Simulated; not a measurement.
# ZnI2, a composed functional: a self-consistent calculation at fixed positions

Program: an electronic-structure code (development build), plane waves with its own PAW datasets. The cell is a known structure type with other elements put in, then strained and with its atoms displaced. It was generated, and needn't be a real material.

## Input

Lengths are in Å, energies in eV and positions fractional. Keys for the starting density, mixing and convergence are left out.

```yaml
crystal:
  lattice:
    - [4.172459, -0.039901, -0.017518]
    - [-2.120785, 3.605632, 0.01246]
    - [-0.004864, -2.383644, 6.797461]
  atoms:
    - { symbol: Zn, position: [0.991633, 0.988379, 0.998462] }
    - { symbol: I, position: [0.252426, 0.496879, 0.751614] }
    - { symbol: I, position: [0.765228, 0.51763, 0.252708] }
kpoints:
  mp_grid: { grid: [5, 5, 3], shift: [0.5, 0.5, 0.5] }
magnetization:
  spin_polarized: false
scf:
  occupations: { method: fermi_dirac }
  lower_state_search: "off"
hamiltonian:
  pseudopotentials: { kind: paw }
  xc: { exchange: rpbe, correlation: pbe }
basis:
  ecutwfc: 420
```

## Result

- Free energy: -18369.8667 eV per cell, -6123.2889 eV per atom (its zero depends on the PAW datasets)
- Energy extrapolated to zero smearing: -18369.8666 eV per cell
- Valence electrons: 46
- k-points at the start of the run: 38
- Spin: not polarised

Electrons near each atom are the smooth valence density's integral over a sphere (radii in Å: Zn 1.40, I 1.40). The spheres may overlap, only waves up to 11 Å⁻¹ are summed, and the values aren't ionic charges.

| Atom | Electrons |
|---|---|
| Zn 1 | 10.85 |
| I 2 | 15.08 |
| I 3 | 15.08 |

Long-wave Fourier components of the smooth valence density, as the integral over the cell of the density times exp(-iG·r), in electrons:

| h k l | d, Å | Re | Im |
|---|---|---|---|
| 0 0 1 | 6.800 | 10.8 | 0.09 |
| 1 -1 0 | 3.585 | 9.67 | -0.19 |
| 0 1 -1 | 3.530 | 7.59 | 0.61 |
| 1 0 0 | 3.519 | 9.93 | 0.42 |
| 1 -1 1 | 3.416 | -13.5 | 0.43 |
| 0 0 2 | 3.400 | -13.4 | 0.78 |
| 0 1 0 | 3.384 | -13.4 | 1.67 |
| 1 0 -1 | 3.381 | -13.4 | 1.32 |
| 1 -1 -1 | 2.972 | 28.3 | -0.18 |
| 0 1 -2 | 2.930 | 28.0 | 0.08 |
| 1 0 1 | 2.920 | 27.9 | -0.83 |
| 1 -1 2 | 2.704 | 7.48 | 0.01 |
| 1 0 -2 | 2.697 | 7.20 | 0.29 |
| 0 1 1 | 2.696 | 9.04 | 0.58 |

This state isn't known to be the ground state.
